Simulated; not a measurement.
# Tb2Sb2In3Te3, PBE: a self-consistent calculation at fixed positions

Program: an electronic-structure code (development build), plane waves with its own PAW datasets. The cell is a stack of two films. It was generated, and needn't be a real material.

## Input

Lengths are in Å, energies in eV and positions fractional. Keys for the starting density, mixing and convergence are left out.

```yaml
crystal:
  lattice:
    - [4.288879, -0.107318, 0.159159]
    - [2.23738, -3.897597, 0.076999]
    - [0.679081, 0.012712, 18.498929]
  atoms:
    - { symbol: Tb, position: [0.508909, 0.339098, 0.153174] }
    - { symbol: Tb, position: [0.796389, 0.61087, 0.351027] }
    - { symbol: Sb, position: [0.772049, 0.631538, 0.033098] }
    - { symbol: Sb, position: [0.180858, 0.941991, 0.244967] }
    - { symbol: In, position: [0.131796, 0.085667, 0.448851] }
    - { symbol: In, position: [0.381271, 0.495663, 0.643655] }
    - { symbol: In, position: [0.866457, 0.787044, 0.818402] }
    - { symbol: Te, position: [0.923976, 0.75872, 0.537683] }
    - { symbol: Te, position: [0.164428, 0.095163, 0.743998] }
    - { symbol: Te, position: [0.434132, 0.475906, 0.925942] }
kpoints:
  mp_grid: { grid: [5, 5, 1], shift: [0.5, 0.0, 0.0] }
magnetization:
  spin_polarized: false
scf:
  occupations: { method: fermi_dirac, width: 0.0897 }
  lower_state_search: "off"
hamiltonian:
  pseudopotentials: { kind: paw }
  xc: pbe
basis:
  ecutwfc: 420
```

## Result

- Free energy: -70581.1472 eV per cell, -7058.1147 eV per atom (its zero depends on the PAW datasets)
- Energy extrapolated to zero smearing: -70580.3616 eV per cell
- Valence electrons: 155
- k-points at the start of the run: 13
- Spin: not polarised

Electrons near each atom are the smooth valence density's integral over a sphere (radii in Å: Tb 1.40, Sb 1.40, In 1.40, Te 1.40). The spheres may overlap, only waves up to 11 Å⁻¹ are summed, and the values aren't ionic charges.

| Atom | Electrons |
|---|---|
| Tb 1 | 16.87 |
| Tb 2 | 16.91 |
| Sb 3 | 13.04 |
| Sb 4 | 13.30 |
| In 5 | 11.64 |
| In 6 | 11.46 |
| In 7 | 11.49 |
| Te 8 | 14.23 |
| Te 9 | 14.21 |
| Te 10 | 14.03 |

Long-wave Fourier components of the smooth valence density, as its integral over the cell times exp(-iG·r), in electrons:

| h k l | d, Å | Re | Im |
|---|---|---|---|
| 0 0 1 | 18.461 | -2.02 | -4.11 |
| 0 0 2 | 9.230 | -6.34 | 2.46 |
| 0 0 3 | 6.154 | -4.54 | -2.74 |
| 0 0 4 | 4.615 | 4.36 | 2.06 |
| 0 1 0 | 3.840 | -15.1 | 15.8 |
| 1 1 0 | 3.817 | 2.80 | -0.10 |
| 1 1 1 | 3.786 | -5.80 | 7.22 |
| 0 1 -1 | 3.763 | -14.3 | -10.6 |
| 0 1 1 | 3.757 | -17.9 | -5.26 |
| 0 0 5 | 3.692 | 4.34 | 14.0 |
| 1 1 -1 | 3.692 | 21.7 | 8.70 |
| 1 0 0 | 3.660 | 7.00 | -0.39 |
| 1 0 1 | 3.636 | -15.6 | 11.5 |
| 1 1 2 | 3.610 | 9.84 | -3.69 |

This state isn't known to be the ground state.
